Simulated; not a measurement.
# S2CuTi, LDA: a self-consistent calculation at fixed positions

Program: an electronic-structure code (development build), plane waves with its own PAW datasets. The cell is a known structure type with other elements put in, at an estimated volume. It was generated, and needn't be a real material.

## Input

Lengths are in Å, energies in eV and positions fractional. Keys for the starting density, mixing and convergence are left out.

```yaml
crystal:
  lattice:
    - [1.78240232, 3.0872107, 0.0]
    - [-1.78240232, 3.0872107, 0.0]
    - [0.0, -2.05813709, 6.37679185]
  atoms:
    - { symbol: S, position: [0.735, 0.735, 0.205] }
    - { symbol: S, position: [0.2579, 0.2579, 0.7737] }
    - { symbol: Cu, position: [0.8517, 0.8517, 0.5551], spin: 1, spin_axis: [1.0, 0.0, 0.0] }
    - { symbol: Ti, position: [0.0, 0.0, 0.0], spin: 1, spin_axis: [1.0, 0.0, 0.0] }
kpoints:
  mp_grid: { grid: [6, 6, 3], shift: [0.5, 0.5, 0.5] }
magnetization:
  noncollinear: true
  spin_orbit: false
  spin_spiral: { q: [0.125, 0.0, 0.0] }
scf:
  occupations: { method: fermi_dirac }
hamiltonian:
  pseudopotentials: { kind: paw }
  xc: lda
basis:
  ecutwfc: 420
```

## Result

- Free energy: -10748.9077 eV per cell, -2687.2269 eV per atom (its zero depends on the PAW datasets)
- Energy extrapolated to zero smearing: -10748.8677 eV per cell
- Valence electrons: 43
- k-points at the start of the run: 54
- Spin: spinor wavefunctions, with every site's spin moment under 0.01 μB

Electrons near each atom are the smooth valence density's integral over a sphere (radii in Å: S 1.32, Cu 1.40, Ti 1.40). The spheres may overlap, only waves up to 11 Å⁻¹ are summed, and the values aren't ionic charges.

| Atom | Electrons |
|---|---|
| S 1 | 5.48 |
| S 2 | 5.45 |
| Cu 3 | 18.51 |
| Ti 4 | 11.02 |

Long-wave Fourier components of the smooth valence density, as its integral over the cell times exp(-iG·r), in electrons:

| h k l | d, Å | Re | Im |
|---|---|---|---|
| 0 0 1 | 6.377 | -4.09 | 6.12 |
| 0 0 2 | 3.188 | 13.9 | -10.2 |
| 1 0 0 | 3.048 | 15.7 | 11.8 |
| 0 1 0 | 3.048 | 15.7 | 11.8 |
| 1 1 -1 | 3.048 | 15.7 | -11.8 |
| 1 0 -1 | 2.938 | -1.99 | -13.6 |
| 0 1 -1 | 2.938 | -1.99 | -13.6 |
| 1 1 0 | 2.938 | -1.99 | 13.6 |
| 1 0 1 | 2.594 | -1.19 | -7.13 |
| 0 1 1 | 2.594 | -1.19 | -7.13 |
| 1 1 -2 | 2.594 | -1.19 | 7.13 |
| 1 0 -2 | 2.403 | 4.08 | 13.0 |
| 0 1 -2 | 2.403 | 4.08 | 13.0 |
| 1 1 1 | 2.403 | 4.08 | -13.0 |

This state isn't known to be the ground state.
